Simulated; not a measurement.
# Bi12Fe2, PBE: a self-consistent calculation at fixed positions

Program: an electronic-structure code (development build), plane waves with its own PAW datasets. The cell is a known structure type with other elements put in, at an estimated volume. It was generated, and needn't be a real material.

## Input

Lengths are in Å, energies in eV and positions fractional. Keys for the starting density, mixing and convergence are left out.

```yaml
crystal:
  lattice:
    - [0.0, 0.0, 5.622452]
    - [5.517481, -5.517481, 2.811226]
    - [5.517481, 5.517481, -2.811226]
  atoms:
    - { symbol: Bi, position: [0.1032, 0.1108, 0.3172] }
    - { symbol: Bi, position: [0.214, 0.6828, 0.1108] }
    - { symbol: Bi, position: [0.8968, 0.8892, 0.6828] }
    - { symbol: Bi, position: [0.786, 0.3172, 0.8892] }
    - { symbol: Bi, position: [0.3968, 0.3172, 0.1108] }
    - { symbol: Bi, position: [0.286, 0.1108, 0.6828] }
    - { symbol: Bi, position: [0.6032, 0.6828, 0.8892] }
    - { symbol: Bi, position: [0.714, 0.8892, 0.3172] }
    - { symbol: Bi, position: [0.9053, 0.5, 0.3106] }
    - { symbol: Bi, position: [0.4053, 0.6894, 0.5] }
    - { symbol: Bi, position: [0.0947, 0.5, 0.6894] }
    - { symbol: Bi, position: [0.5947, 0.3106, 0.5] }
    - { symbol: Fe, position: [0.25, 0.0, 0.0] }
    - { symbol: Fe, position: [0.75, 0.0, 0.0] }
kpoints:
  mp_grid: { grid: [4, 3, 3], shift: [0.5, 0.5, 0.5] }
magnetization:
  spin_polarized: false
scf:
  occupations: { method: fermi_dirac }
  lower_state_search: "off"
hamiltonian:
  pseudopotentials: { kind: paw }
  xc: pbe
basis:
  ecutwfc: 420
```

## Result

- Free energy: -157711.9161 eV per cell, -11265.1369 eV per atom (its zero depends on the PAW datasets)
- Energy extrapolated to zero smearing: -157711.6989 eV per cell
- Valence electrons: 212
- k-points at the start of the run: 12
- Spin: not polarised

Electrons near each atom are the smooth valence density's integral over a sphere (radii in Å: Bi 1.40, Fe 1.40). The spheres may overlap, only waves up to 11 Å⁻¹ are summed, and the values aren't ionic charges.

| Atom | Electrons |
|---|---|
| Bi 1 | 12.90 |
| Bi 2 | 12.90 |
| Bi 3 | 12.90 |
| Bi 4 | 12.90 |
| Bi 5 | 12.90 |
| Bi 6 | 12.90 |
| Bi 7 | 12.90 |
| Bi 8 | 12.90 |
| Bi 9 | 12.91 |
| Bi 10 | 12.91 |
| Bi 11 | 12.91 |
| Bi 12 | 12.91 |
| Fe 13 | 15.40 |
| Fe 14 | 15.40 |

Long-wave Fourier components of the smooth valence density, as its integral over the cell times exp(-iG·r), in electrons:

| h k l | d, Å | Re | Im |
|---|---|---|---|
| 0 0 1 | 7.803 | 12.7 | 0.00 |
| 0 1 0 | 7.803 | 12.7 | 0.00 |
| 0 1 -1 | 5.518 | 16.4 | 0.00 |
| 0 1 1 | 5.518 | 16.4 | 0.00 |
| 0 0 2 | 3.901 | 12.1 | 0.00 |
| 0 2 0 | 3.901 | 12.1 | 0.00 |
| 1 0 1 | 3.709 | -5.92 | 0.00 |
| 1 0 -2 | 3.709 | 5.92 | 0.00 |
| 1 1 1 | 3.709 | 5.92 | 0.00 |
| 1 1 -2 | 3.709 | -5.92 | 0.00 |
| 1 2 0 | 3.709 | -5.92 | 0.00 |
| 1 2 -1 | 3.709 | 5.92 | 0.00 |
| 1 -1 0 | 3.709 | 5.92 | 0.00 |
| 1 -1 -1 | 3.709 | -5.92 | 0.00 |

This state isn't known to be the ground state.
